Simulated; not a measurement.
# TlAsS2, r2SCAN: a self-consistent calculation at fixed positions

Program: an electronic-structure code (development build), plane waves with its own PAW datasets. The cell is a known structure type with other elements put in, at an estimated volume. It was generated, and needn't be a real material.

## Input

Lengths are in Å, energies in eV and positions fractional. Keys for the starting density, mixing and convergence are left out.

```yaml
crystal:
  lattice:
    - [1.985099, 3.438287, 0.0]
    - [-1.985099, 3.438287, 0.0]
    - [0.0, -2.292192, 7.052801]
  atoms:
    - { symbol: Tl, position: [0.5, 0.5, 0.5] }
    - { symbol: As, position: [0.0, 0.0, 0.0] }
    - { symbol: S, position: [0.2624, 0.2624, 0.7872] }
    - { symbol: S, position: [0.7376, 0.7376, 0.2128] }
kpoints:
  mp_grid: { grid: [5, 5, 3], shift: [0.5, 0.5, 0.5] }
magnetization:
  spin_polarized: false
scf:
  occupations: { method: fermi_dirac }
  lower_state_search: "off"
hamiltonian:
  pseudopotentials: { kind: paw }
  xc: r2scan
basis:
  ecutwfc: 500
```

## Result

- Free energy: -18135.3544 eV per cell, -4533.8386 eV per atom (its zero depends on the PAW datasets)
- Energy extrapolated to zero smearing: -18135.3539 eV per cell
- Valence electrons: 40
- k-points at the start of the run: 24
- Spin: not polarised

Electrons near each atom are the smooth valence density's integral over a sphere (radii in Å: Tl 1.40, As 1.40, S 1.32). The spheres may overlap, only waves up to 11 Å⁻¹ are summed, and the values aren't ionic charges.

| Atom | Electrons |
|---|---|
| Tl 1 | 11.20 |
| As 2 | 13.51 |
| S 3 | 5.16 |
| S 4 | 5.16 |

Long-wave Fourier components of the smooth valence density, as the integral over the cell of the density times exp(-iG·r), in electrons:

| h k l | d, Å | Re | Im |
|---|---|---|---|
| 0 0 1 | 7.053 | 4.73 | 0.00 |
| 0 0 2 | 3.526 | 13.0 | 0.00 |
| 1 1 -1 | 3.394 | 2.35 | 0.00 |
| 0 1 0 | 3.394 | 2.35 | 0.00 |
| 1 0 0 | 3.394 | 2.35 | 0.00 |
| 1 0 -1 | 3.270 | 12.1 | 0.00 |
| 1 1 0 | 3.270 | 12.1 | 0.00 |
| 0 1 -1 | 3.270 | 12.1 | 0.00 |
| 0 1 1 | 2.883 | 20.9 | 0.00 |
| 1 0 1 | 2.883 | 20.9 | 0.00 |
| 1 1 -2 | 2.883 | 20.9 | 0.00 |
| 0 1 -2 | 2.668 | 1.54 | 0.00 |
| 1 0 -2 | 2.668 | 1.54 | 0.00 |
| 1 1 1 | 2.668 | 1.53 | 0.00 |

This state isn't known to be the ground state.
